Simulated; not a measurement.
# CrF6Mg, RPBE with spin-orbit coupling: a self-consistent calculation at fixed positions

Program: an electronic-structure code (development build), plane waves with its own PAW datasets. The cell is strained, with displaced atoms. It was generated, and needn't be a real material.

## Input

Lengths are in Å, energies in eV and positions fractional. Keys for the starting density, mixing and convergence are left out.

```yaml
crystal:
  lattice:
    - [5.014068, -0.067713, -0.068378]
    - [-2.565675, 4.43381, 0.07972]
    - [-0.019747, -2.888057, 4.277353]
  atoms:
    - { symbol: Cr, position: [0.008112, 0.009924, 0.017022], spin: 3, spin_axis: [-0.00383, -0.55958, 0.82877] }
    - { symbol: F, position: [0.247114, 0.893747, 0.778685] }
    - { symbol: F, position: [0.848172, 0.102619, 0.762443] }
    - { symbol: F, position: [0.652335, 0.516912, 0.754238] }
    - { symbol: F, position: [0.749209, 0.100962, 0.233404] }
    - { symbol: F, position: [0.12748, 0.874584, 0.239456] }
    - { symbol: F, position: [0.358202, 0.503843, 0.248556] }
    - { symbol: Mg, position: [0.49792, 0.991801, 0.484118] }
kpoints:
  mp_grid: { grid: [5, 5, 4], shift: [0.0, 0.0, 0.5] }
magnetization:
  noncollinear: true
  spin_orbit: true
scf:
  occupations: { method: methfessel_paxton, width: 0.019 }
hamiltonian:
  pseudopotentials: { kind: paw_fr }
  xc: rpbe
basis:
  ecutwfc: 420
```

## Result

- Free energy: -10177.4420 eV per cell, -1272.1803 eV per atom (its zero depends on the PAW datasets)
- Energy extrapolated to zero smearing: -10177.4421 eV per cell
- Valence electrons: 66
- k-points at the start of the run: 100
- Spin: spinor wavefunctions
- Total spin moment of the cell: about (-1.6, -1.2, 0.2) μB

Electrons near each atom are the smooth valence density's integral over a sphere (radii in Å: Cr 1.40, F 0.96, Mg 1.40). The spheres may overlap, only waves up to 11 Å⁻¹ are summed, and the values aren't ionic charges. The spin moments are the program's own, under a smooth weight round each atom that overlaps its neighbours', so an atom can show some of a neighbour's spin and they needn't add up to the total.

| Atom | Electrons | Spin moment (x, y, z), μB |
|---|---|---|
| Cr 1 | 14.86 | -1.41, -1.07, 0.15 |
| F 2 | 6.74 | -0.10, -0.08, 0.01 |
| F 3 | 6.76 | -0.10, -0.07, 0.01 |
| F 4 | 6.73 | -0.09, -0.07, 0.01 |
| F 5 | 6.78 | -0.12, -0.09, 0.01 |
| F 6 | 6.78 | -0.13, -0.10, 0.01 |
| F 7 | 6.76 | -0.11, -0.08, 0.01 |
| Mg 8 | 10.29 | 0.00, 0.00, 0.00 |

Long-wave Fourier components of the smooth valence density, as its integral over the cell times exp(-iG·r), in electrons:

| h k l | d, Å | Re | Im |
|---|---|---|---|
| 0 0 1 | 4.306 | 5.77 | -1.99 |
| 1 -1 0 | 4.213 | 2.97 | 0.74 |
| 0 1 -1 | 4.138 | 4.43 | 0.73 |
| 1 0 0 | 4.069 | 3.24 | 0.24 |
| 0 1 0 | 3.670 | 24.2 | 1.35 |
| 1 0 -1 | 3.604 | 24.8 | -0.13 |
| 1 -1 1 | 3.583 | 23.3 | -0.62 |
| 1 -1 -1 | 2.647 | 8.45 | -0.46 |
| 0 1 -2 | 2.578 | 10.4 | -1.46 |
| 1 0 1 | 2.567 | 9.31 | -0.97 |
| 1 -2 1 | 2.560 | 0.76 | -0.38 |
| 2 -1 0 | 2.506 | 1.32 | -1.18 |
| 1 1 -1 | 2.502 | 2.09 | 0.34 |
| 0 1 1 | 2.248 | 2.61 | -1.66 |

This state isn't known to be the ground state.
